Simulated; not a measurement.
# B2P2O6H2, a composed functional: a self-consistent calculation at fixed positions

Program: an electronic-structure code (development build), plane waves with its own PAW datasets. The cell is a known structure type with other elements put in, then strained and with its atoms displaced. It was generated, and needn't be a real material.

## Input

Lengths are in Å, energies in eV and positions fractional. Keys for the starting density, mixing and convergence are left out.

```yaml
crystal:
  lattice:
    - [4.279726, -0.015579, 3.477081]
    - [3.25115, -5.619861, 0.014136]
    - [2.364834, 0.097105, -3.662099]
  atoms:
    - { symbol: B, position: [0.754483, 0.269549, 0.836072] }
    - { symbol: B, position: [0.032962, 0.728207, 0.58918] }
    - { symbol: P, position: [0.363534, 0.27879, 0.257992] }
    - { symbol: P, position: [0.642823, 0.720436, 0.041202] }
    - { symbol: O, position: [0.595382, 0.157489, 0.183432] }
    - { symbol: O, position: [0.756167, 0.839934, 0.83442] }
    - { symbol: O, position: [0.141884, 0.440997, 0.965201] }
    - { symbol: O, position: [0.581029, 0.564273, 0.906636] }
    - { symbol: O, position: [0.404377, 0.394511, 0.482158] }
    - { symbol: O, position: [0.792905, 0.619573, 0.374242] }
    - { symbol: H, position: [0.267098, 0.142028, 0.370123] }
    - { symbol: H, position: [0.40556, 0.860084, 0.023226] }
kpoints:
  mp_grid: { grid: [4, 3, 5], shift: [0.5, 0.5, 0.0] }
magnetization:
  spin_polarized: false
scf:
  occupations: { method: fermi_dirac, width: 0.0649 }
  lower_state_search: "off"
hamiltonian:
  pseudopotentials: { kind: paw }
  xc: { exchange: r2scan, correlation: pbe }
basis:
  ecutwfc: 500
```

## Result

- Free energy: -5262.5578 eV per cell, -438.5465 eV per atom (its zero depends on the PAW datasets)
- Energy extrapolated to zero smearing: -5262.5185 eV per cell
- Valence electrons: 54
- k-points at the start of the run: 30
- Spin: not polarised

Electrons near each atom are the smooth valence density's integral over a sphere (radii in Å: B 1.15, P 1.39, O 0.95, H 0.66). The spheres may overlap, only waves up to 11 Å⁻¹ are summed, and the values aren't ionic charges.

| Atom | Electrons |
|---|---|
| B 1 | 1.87 |
| B 2 | 1.85 |
| P 3 | 11.01 |
| P 4 | 10.91 |
| O 5 | 6.14 |
| O 6 | 6.06 |
| O 7 | 5.92 |
| O 8 | 6.02 |
| O 9 | 5.98 |
| O 10 | 5.98 |
| H 11 | 0.95 |
| H 12 | 0.94 |

Long-wave Fourier components of the smooth valence density, as its integral over the cell times exp(-iG·r), in electrons:

| h k l | d, Å | Re | Im |
|---|---|---|---|
| 0 1 0 | 5.656 | -13.4 | 0.59 |
| 1 1 0 | 4.933 | -11.6 | 9.62 |
| 1 0 0 | 4.933 | -11.6 | 9.34 |
| 0 0 1 | 4.106 | 7.39 | -2.30 |
| 0 1 1 | 3.985 | -7.50 | 1.61 |
| 1 0 -1 | 3.593 | 0.10 | -0.33 |
| 1 1 1 | 3.232 | 0.20 | -0.26 |
| 1 2 0 | 3.107 | 10.6 | -2.01 |
| 1 -1 0 | 3.107 | 11.0 | -1.16 |
| 1 1 -1 | 3.085 | -4.82 | -5.72 |
| 1 -1 -1 | 2.983 | 4.38 | 5.03 |
| 0 1 -1 | 2.909 | 6.95 | 2.86 |
| 1 0 1 | 2.847 | -2.47 | 6.37 |
| 0 2 0 | 2.828 | -0.79 | -0.44 |

This state isn't known to be the ground state.
